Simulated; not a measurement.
# DyRh2Ge2, PBE with spin-orbit coupling: a self-consistent calculation at fixed positions

Program: an electronic-structure code (development build), plane waves with its own PAW datasets. The cell is a known structure type with other elements put in, at an estimated volume. It was generated, and needn't be a real material.

## Input

Lengths are in Å, energies in eV and positions fractional. Keys for the starting density, mixing and convergence are left out.

```yaml
crystal:
  lattice:
    - [0.0, 4.132021, 0.0]
    - [4.132021, 0.0, 0.0]
    - [2.06601, 2.06601, -5.155325]
  atoms:
    - { symbol: Dy, position: [0.0, 0.0, 0.0], spin: 5, spin_axis: [0.0, 1.0, 0.0] }
    - { symbol: Rh, position: [0.75, 0.25, 0.5], spin: 1, spin_axis: [0.0, 1.0, 0.0] }
    - { symbol: Rh, position: [0.25, 0.75, 0.5], spin: 1, spin_axis: [0.0, 1.0, 0.0] }
    - { symbol: Ge, position: [0.3755, 0.3755, 0.249] }
    - { symbol: Ge, position: [0.6245, 0.6245, 0.751] }
kpoints:
  mp_grid: { grid: [5, 5, 4], shift: [0.0, 0.0, 0.5] }
magnetization:
  noncollinear: true
  spin_orbit: true
scf:
  occupations: { method: fermi_dirac, width: 0.09 }
hamiltonian:
  pseudopotentials: { kind: paw_fr }
  xc: pbe
basis:
  ecutwfc: 420
```

## Result

- Free energy: -32021.3887 eV per cell, -6404.2777 eV per atom (its zero depends on the PAW datasets)
- Energy extrapolated to zero smearing: -32021.3094 eV per cell
- Valence electrons: 82
- k-points at the start of the run: 50
- Spin: spinor wavefunctions
- Total spin moment of the cell: about (-1.9, 0.8, -4.0) μB

Electrons near each atom are the smooth valence density's integral over a sphere (radii in Å: Dy 1.40, Rh 1.40, Ge 1.40). The spheres may overlap, only waves up to 11 Å⁻¹ are summed, and the values aren't ionic charges. The spin moments are the program's own, under a smooth weight round each atom that overlaps its neighbours', so an atom can show some of a neighbour's spin and they needn't add up to the total.

| Atom | Electrons | Spin moment (x, y, z), μB |
|---|---|---|
| Dy 1 | 17.87 | -1.86, 0.72, -3.87 |
| Rh 2 | 16.49 | 0.00, 0.00, 0.00 |
| Rh 3 | 16.49 | 0.00, 0.00, 0.00 |
| Ge 4 | 13.44 | 0.00, 0.00, 0.00 |
| Ge 5 | 13.44 | 0.00, 0.00, 0.00 |

Long-wave Fourier components of the smooth valence density, as its integral over the cell times exp(-iG·r), in electrons:

| h k l | d, Å | Re | Im |
|---|---|---|---|
| 0 0 1 | 5.155 | -12.1 | 0.00 |
| 0 1 0 | 3.836 | -0.88 | 0.00 |
| 1 0 0 | 3.836 | -0.88 | 0.00 |
| 0 1 1 | 3.836 | -0.88 | 0.00 |
| 1 0 1 | 3.836 | -0.88 | 0.00 |
| 1 1 1 | 2.922 | 10.4 | 0.00 |
| 1 -1 0 | 2.922 | 10.4 | 0.00 |
| 0 1 2 | 2.642 | 23.9 | 0.00 |
| 0 1 -1 | 2.642 | 23.9 | 0.00 |
| 1 0 2 | 2.642 | 23.9 | 0.00 |
| 1 0 -1 | 2.642 | 23.9 | 0.00 |
| 0 0 2 | 2.578 | 11.9 | 0.00 |
| 1 1 0 | 2.542 | 29.4 | 0.00 |
| 1 1 2 | 2.542 | 29.4 | 0.00 |

This state isn't known to be the ground state. An open f shell has many self-consistent states, and a run often ends in a higher one.
